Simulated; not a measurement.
# SnTl2As2Se5, r2SCAN: a self-consistent calculation at fixed positions

Program: an electronic-structure code (development build), plane waves with its own PAW datasets. The cell is a crystal's, with a point defect. It was generated, and needn't be a real material.

## Input

Lengths are in Å, energies in eV and positions fractional. Keys for the starting density, mixing and convergence are left out.

```yaml
crystal:
  lattice:
    - [6.973208, 0.00067, -0.030476]
    - [-3.486024, 5.993215, 0.025584]
    - [-0.032684, 0.012812, 7.504301]
  atoms:
    - { symbol: Sn, position: [0.010993, 0.014769, 0.024771] }
    - { symbol: Tl, position: [0.361549, 0.668933, 0.370992] }
    - { symbol: Tl, position: [0.642808, 0.323781, 0.620388] }
    - { symbol: As, position: [0.294971, 0.654863, 0.919187] }
    - { symbol: As, position: [0.682054, 0.348188, 0.098775] }
    - { symbol: Se, position: [0.196455, 0.312116, 0.756034] }
    - { symbol: Se, position: [0.659224, 0.85388, 0.752936] }
    - { symbol: Se, position: [0.135838, 0.784391, 0.769399] }
    - { symbol: Se, position: [0.802206, 0.6869, 0.246694] }
    - { symbol: Se, position: [0.888833, 0.199759, 0.237461] }
kpoints:
  mp_grid: { grid: [3, 3, 3], shift: [0.0, 0.5, 0.5] }
magnetization:
  spin_polarized: false
scf:
  occupations: { method: fermi_dirac, width: 0.0125 }
  lower_state_search: "off"
hamiltonian:
  pseudopotentials: { kind: paw }
  xc: r2scan
basis:
  ecutwfc: 500
```

## Result

- Free energy: -66076.6464 eV per cell, -6607.6646 eV per atom (its zero depends on the PAW datasets)
- Energy extrapolated to zero smearing: -66076.6464 eV per cell
- Valence electrons: 150
- k-points at the start of the run: 14
- Spin: not polarised

Electrons near each atom are the smooth valence density's integral over a sphere (radii in Å: Sn 1.40, Tl 1.40, As 1.40, Se 1.40). The spheres may overlap, only waves up to 11 Å⁻¹ are summed, and the values aren't ionic charges.

| Atom | Electrons |
|---|---|
| Sn 1 | 12.20 |
| Tl 2 | 11.12 |
| Tl 3 | 11.12 |
| As 4 | 14.33 |
| As 5 | 13.94 |
| Se 6 | 14.99 |
| Se 7 | 14.92 |
| Se 8 | 15.30 |
| Se 9 | 15.07 |
| Se 10 | 15.12 |

Long-wave Fourier components of the smooth valence density, as its integral over the cell times exp(-iG·r), in electrons:

| h k l | d, Å | Re | Im |
|---|---|---|---|
| 0 0 1 | 7.504 | 23.6 | 11.3 |
| 1 0 0 | 6.028 | 10.9 | 9.40 |
| 1 -1 0 | 6.027 | 0.78 | 14.7 |
| 0 1 0 | 5.994 | -8.24 | 10.5 |
| 1 -1 -1 | 4.720 | 8.87 | 0.59 |
| 1 0 -1 | 4.713 | -20.3 | 5.72 |
| 0 1 1 | 4.691 | -5.00 | 7.33 |
| 1 0 1 | 4.686 | 48.4 | -11.6 |
| 1 -1 1 | 4.678 | -2.25 | -0.47 |
| 0 1 -1 | 4.675 | 16.1 | -5.78 |
| 0 0 2 | 3.752 | -42.4 | -2.09 |
| 2 -1 0 | 3.486 | 31.8 | 4.23 |
| 1 1 0 | 3.467 | 30.3 | 0.31 |
| 1 -2 0 | 3.466 | 13.6 | 9.77 |

This state isn't known to be the ground state.
